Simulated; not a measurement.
# Sc2Au, a composed functional: a self-consistent calculation at fixed positions

Program: an electronic-structure code (development build), plane waves with its own PAW datasets. The cell is a known structure type with other elements put in, then strained and with its atoms displaced. It was generated, and needn't be a real material.

## Input

Lengths are in Å, energies in eV and positions fractional. Keys for the starting density, mixing and convergence are left out.

```yaml
crystal:
  lattice:
    - [0.004084, 3.279943, 0.006823]
    - [3.250565, 0.004084, 0.008762]
    - [1.611927, 1.630022, -5.766927]
  atoms:
    - { symbol: Sc, position: [0.338864, 0.337609, 0.322237] }
    - { symbol: Sc, position: [0.652183, 0.651245, 0.679204] }
    - { symbol: Au, position: [0.998106, 0.024924, 0.005902] }
kpoints:
  mp_grid: { grid: [6, 6, 3], shift: [0.0, 0.5, 0.0] }
magnetization:
  spin_polarized: false
scf:
  occupations: { method: fermi_dirac, width: 0.0146 }
  lower_state_search: "off"
hamiltonian:
  pseudopotentials: { kind: paw }
  xc: { exchange: { slater: 0.83, b88: 0.17 }, correlation: pbe }
basis:
  ecutwfc: 420
```

## Result

- Free energy: -17003.6900 eV per cell, -5667.8967 eV per atom (its zero depends on the PAW datasets)
- Energy extrapolated to zero smearing: -17003.6872 eV per cell
- Valence electrons: 41
- k-points at the start of the run: 54
- Spin: not polarised

Electrons near each atom are the smooth valence density's integral over a sphere (radii in Å: Sc 1.40, Au 1.40). The spheres may overlap, only waves up to 11 Å⁻¹ are summed, and the values aren't ionic charges.

| Atom | Electrons |
|---|---|
| Sc 1 | 9.57 |
| Sc 2 | 9.55 |
| Au 3 | 17.86 |

Long-wave Fourier components of the smooth valence density, as its integral over the cell times exp(-iG·r), in electrons:

| h k l | d, Å | Re | Im |
|---|---|---|---|
| 0 0 1 | 5.775 | 8.49 | -0.58 |
| 1 0 0 | 3.159 | 5.00 | -0.06 |
| 1 0 1 | 3.152 | 5.55 | -0.46 |
| 0 1 0 | 3.133 | 4.82 | -2.16 |
| 0 1 1 | 3.125 | 5.26 | -2.55 |
| 0 0 2 | 2.887 | 3.63 | -0.77 |
| 1 0 -1 | 2.502 | 20.1 | 0.81 |
| 1 0 2 | 2.492 | 20.0 | -0.40 |
| 0 1 -1 | 2.490 | 19.9 | -0.74 |
| 0 1 2 | 2.477 | 19.7 | -1.91 |
| 1 1 1 | 2.312 | 18.2 | -1.01 |
| 1 -1 0 | 2.306 | 18.2 | 1.39 |
| 1 1 0 | 2.151 | 4.30 | -1.35 |
| 1 -1 1 | 2.142 | 3.85 | 1.07 |

This state isn't known to be the ground state.
